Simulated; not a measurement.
# F5Bi, a composed functional: a self-consistent calculation at fixed positions

Program: an electronic-structure code (development build), plane waves with its own PAW datasets. The cell is strained, with displaced atoms. It was generated, and needn't be a real material.

## Input

Lengths are in Å, energies in eV and positions fractional. Keys for the starting density, mixing and convergence are left out.

```yaml
crystal:
  lattice:
    - [0.010268, -0.015166, 4.189993]
    - [3.279657, -3.199118, 2.114787]
    - [3.330668, 3.260397, -2.098808]
  atoms:
    - { symbol: F, position: [0.1154, 0.150183, 0.383179] }
    - { symbol: F, position: [0.281014, 0.617055, 0.176284] }
    - { symbol: F, position: [0.884416, 0.823094, 0.618661] }
    - { symbol: F, position: [0.751407, 0.334368, 0.822108] }
    - { symbol: Bi, position: [0.018484, 0.966783, 0.990446] }
    - { symbol: F, position: [0.484533, 0.016604, 0.014514] }
kpoints:
  mp_grid: { grid: [5, 4, 4], shift: [0.0, 0.5, 0.5] }
magnetization:
  spin_polarized: false
scf:
  occupations: { method: gaussian, width: 0.1156 }
  lower_state_search: "off"
hamiltonian:
  pseudopotentials: { kind: paw }
  xc: { exchange: { rpbe: 0.57, slater: 0.43 }, correlation: pbe }
basis:
  ecutwfc: 420
```

## Result

- Free energy: -16221.5002 eV per cell, -2703.5834 eV per atom (its zero depends on the PAW datasets)
- Energy extrapolated to zero smearing: -16221.5002 eV per cell
- Valence electrons: 50
- k-points at the start of the run: 40
- Spin: not polarised

Electrons near each atom are the smooth valence density's integral over a sphere (radii in Å: F 0.96, Bi 1.40). The spheres may overlap, only waves up to 11 Å⁻¹ are summed, and the values aren't ionic charges.

| Atom | Electrons |
|---|---|
| F 1 | 6.65 |
| F 2 | 6.77 |
| F 3 | 6.73 |
| F 4 | 6.75 |
| Bi 5 | 13.95 |
| F 6 | 6.74 |

Long-wave Fourier components of the smooth valence density, as the integral over the cell of the density times exp(-iG·r), in electrons:

| h k l | d, Å | Re | Im |
|---|---|---|---|
| 0 0 1 | 4.658 | 13.1 | 0.12 |
| 0 1 0 | 4.571 | 15.3 | 0.79 |
| 1 1 0 | 3.547 | 10.7 | 1.16 |
| 1 0 -1 | 3.531 | 11.7 | -3.71 |
| 1 1 -1 | 3.524 | 10.9 | 0.58 |
| 1 0 0 | 3.501 | 10.7 | -1.49 |
| 0 1 1 | 3.305 | 7.46 | 1.00 |
| 0 1 -1 | 3.222 | 5.12 | -0.26 |
| 1 1 1 | 2.421 | 4.34 | 1.43 |
| 1 0 -2 | 2.418 | 3.58 | -3.70 |
| 1 2 0 | 2.403 | -16.4 | -0.99 |
| 1 1 -2 | 2.399 | -16.8 | -2.25 |
| 1 0 1 | 2.389 | -16.8 | 0.52 |
| 1 -1 -1 | 2.386 | -15.9 | -0.68 |

This state isn't known to be the ground state.
